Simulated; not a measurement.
# Bi4FeS6, r2SCAN: a self-consistent calculation at fixed positions

Program: an electronic-structure code (development build), plane waves with its own PAW datasets. The cell is a crystal's, with a point defect. It was generated, and needn't be a real material.

## Input

Lengths are in Å, energies in eV and positions fractional. Keys for the starting density, mixing and convergence are left out.

```yaml
crystal:
  lattice:
    - [0.04126, 3.87978, 0.000846]
    - [6.267645, -1.87354, 0.040983]
    - [2.818919, 0.028085, -11.283564]
  atoms:
    - { symbol: Bi, position: [0.172932, 0.252607, 0.08208] }
    - { symbol: Bi, position: [0.954636, 0.735744, 0.94572] }
    - { symbol: Bi, position: [0.279398, 0.63111, 0.358057] }
    - { symbol: Bi, position: [0.678145, 0.344421, 0.682018] }
    - { symbol: Fe, position: [0.020378, 0.984692, 0.506157] }
    - { symbol: S, position: [0.027715, 0.991559, 0.294391] }
    - { symbol: S, position: [0.969412, 0.051134, 0.679058] }
    - { symbol: S, position: [0.152712, 0.535114, 0.86747] }
    - { symbol: S, position: [0.770318, 0.536373, 0.121316] }
    - { symbol: S, position: [0.273128, 0.738505, 0.533778] }
    - { symbol: S, position: [0.681725, 0.308144, 0.438853] }
kpoints:
  mp_grid: { grid: [5, 3, 2], shift: [0.5, 0.5, 0.5] }
magnetization:
  spin_polarized: false
scf:
  occupations: { method: gaussian, width: 0.0141 }
  lower_state_search: "off"
hamiltonian:
  pseudopotentials: { kind: paw }
  xc: r2scan
total_charge: -2
basis:
  ecutwfc: 500
```

## Result

- Free energy: -59543.2272 eV per cell, -5413.0207 eV per atom (its zero depends on the PAW datasets)
- Energy extrapolated to zero smearing: -59543.2260 eV per cell
- Valence electrons: 114
- k-points at the start of the run: 15
- Spin: not polarised

Electrons near each atom are the smooth valence density's integral over a sphere (radii in Å: Bi 1.40, Fe 1.40, S 1.32). The spheres may overlap, only waves up to 11 Å⁻¹ are summed, and the values aren't ionic charges.

| Atom | Electrons |
|---|---|
| Bi 1 | 12.86 |
| Bi 2 | 13.58 |
| Bi 3 | 12.93 |
| Bi 4 | 12.79 |
| Fe 5 | 15.96 |
| S 6 | 5.38 |
| S 7 | 5.51 |
| S 8 | 5.84 |
| S 9 | 5.70 |
| S 10 | 5.69 |
| S 11 | 5.33 |

Long-wave Fourier components of the smooth valence density, as its integral over the cell times exp(-iG·r), in electrons:

| h k l | d, Å | Re | Im |
|---|---|---|---|
| 0 0 1 | 11.302 | -11.5 | -0.78 |
| 0 1 0 | 6.110 | -4.22 | 1.41 |
| 0 1 1 | 5.999 | -10.7 | -0.02 |
| 0 0 2 | 5.651 | 20.0 | -0.97 |
| 0 1 -1 | 4.912 | -19.2 | -0.73 |
| 0 1 2 | 4.744 | -17.0 | 4.15 |
| 0 0 3 | 3.767 | 7.05 | -6.93 |
| 0 1 -2 | 3.733 | 34.9 | 13.9 |
| 1 0 0 | 3.720 | 27.8 | -7.71 |
| 1 -1 0 | 3.675 | 10.5 | -10.1 |
| 1 0 1 | 3.611 | -10.9 | 0.45 |
| 0 1 3 | 3.610 | -34.0 | 6.86 |
| 1 -1 -1 | 3.571 | -7.28 | 2.09 |
| 1 0 -1 | 3.460 | 17.3 | -0.31 |

This state isn't known to be the ground state.
